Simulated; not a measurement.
# W2CoCl6, PBE +U: a self-consistent calculation at fixed positions

Program: an electronic-structure code (development build), plane waves with its own PAW datasets. The cell is a known structure type with other elements put in, at an estimated volume. It was generated, and needn't be a real material.

## Input

Lengths are in Å, energies in eV and positions fractional. Keys for the starting density, mixing and convergence are left out.

```yaml
crystal:
  lattice:
    - [0.0, 4.70281444, 4.70281444]
    - [4.70281444, 0.0, 4.70281444]
    - [4.70281444, 4.70281444, 0.0]
  symmetry: { detect: false, time_reversal: true }
  atoms:
    - { symbol: W, position: [0.25, 0.25, 0.25], spin: 1.0 }
    - { symbol: W, position: [0.75, 0.75, 0.75], spin: 1.0 }
    - { symbol: Co, position: [0.0, 0.0, 0.0], spin: 3.0 }
    - { symbol: Cl, position: [0.76, 0.24, 0.24] }
    - { symbol: Cl, position: [0.24, 0.76, 0.24] }
    - { symbol: Cl, position: [0.24, 0.76, 0.76] }
    - { symbol: Cl, position: [0.76, 0.24, 0.76] }
    - { symbol: Cl, position: [0.24, 0.24, 0.76] }
    - { symbol: Cl, position: [0.76, 0.76, 0.24] }
kpoints:
  mp_grid: { grid: [4, 4, 4], shift: [0.0, 0.0, 0.0] }
magnetization:
  spin_polarized: true
scf:
  occupations: { method: fermi_dirac }
  lower_state_search: standard
hamiltonian:
  pseudopotentials: { kind: paw }
  xc: pbe
  hubbard:
    projectors: all-electron-ortho-atomic
    sites:
      - { species: Co, l: d, u_eff: 2.87 }
      - { species: Cl, l: p, u_eff: 0.0 }
    v: [{ species: [Co, Cl], l: [d, p], v: 0.85, r_cut: 2.709 }]
basis:
  ecutwfc: 420
```

## Result

- Free energy: -32364.9191 eV per cell, -3596.1021 eV per atom (its zero depends on the PAW datasets)
- Energy extrapolated to zero smearing: -32364.8079 eV per cell
- Valence electrons: 87
- k-points at the start of the run: 36
- Spin: collinear
- Total spin moment of the cell: about 0.0 μB

Electrons near each atom are the smooth valence density's integral over a sphere (radii in Å: W 1.40, Co 1.39, Cl 1.28). The spheres may overlap, only waves up to 11 Å⁻¹ are summed, and the values aren't ionic charges. The spin moments are the program's own, from other spheres that don't overlap.

| Atom | Electrons | Spin moment, μB |
|---|---|---|
| W 1 | 11.74 | 3.71 |
| W 2 | 11.74 | -3.71 |
| Co 3 | 17.02 | 0.00 |
| Cl 4 | 6.17 | 0.00 |
| Cl 5 | 6.17 | 0.00 |
| Cl 6 | 6.17 | 0.00 |
| Cl 7 | 6.17 | 0.00 |
| Cl 8 | 6.17 | 0.00 |
| Cl 9 | 6.17 | 0.00 |

Long-wave Fourier components of the smooth valence density, as its integral over the cell times exp(-iG·r), in electrons:

| h k l | d, Å | Re | Im |
|---|---|---|---|
| 0 0 1 | 5.430 | 17.4 | 0.00 |
| 0 1 0 | 5.430 | 17.4 | 0.00 |
| 1 0 0 | 5.430 | 17.4 | 0.00 |
| 1 1 1 | 5.430 | 17.4 | 0.00 |
| 0 1 1 | 4.703 | 4.67 | 0.00 |
| 1 0 1 | 4.703 | 4.67 | 0.00 |
| 1 1 0 | 4.703 | 4.67 | 0.00 |
| 0 1 -1 | 3.325 | 21.3 | 0.00 |
| 1 0 -1 | 3.325 | 21.3 | 0.00 |
| 1 1 2 | 3.325 | 21.3 | 0.00 |
| 1 2 1 | 3.325 | 21.3 | 0.00 |
| 1 -1 0 | 3.325 | 21.3 | 0.00 |
| 2 1 1 | 3.325 | 21.3 | 0.00 |
| 0 1 2 | 2.836 | 11.7 | 0.00 |

This state isn't known to be the ground state.
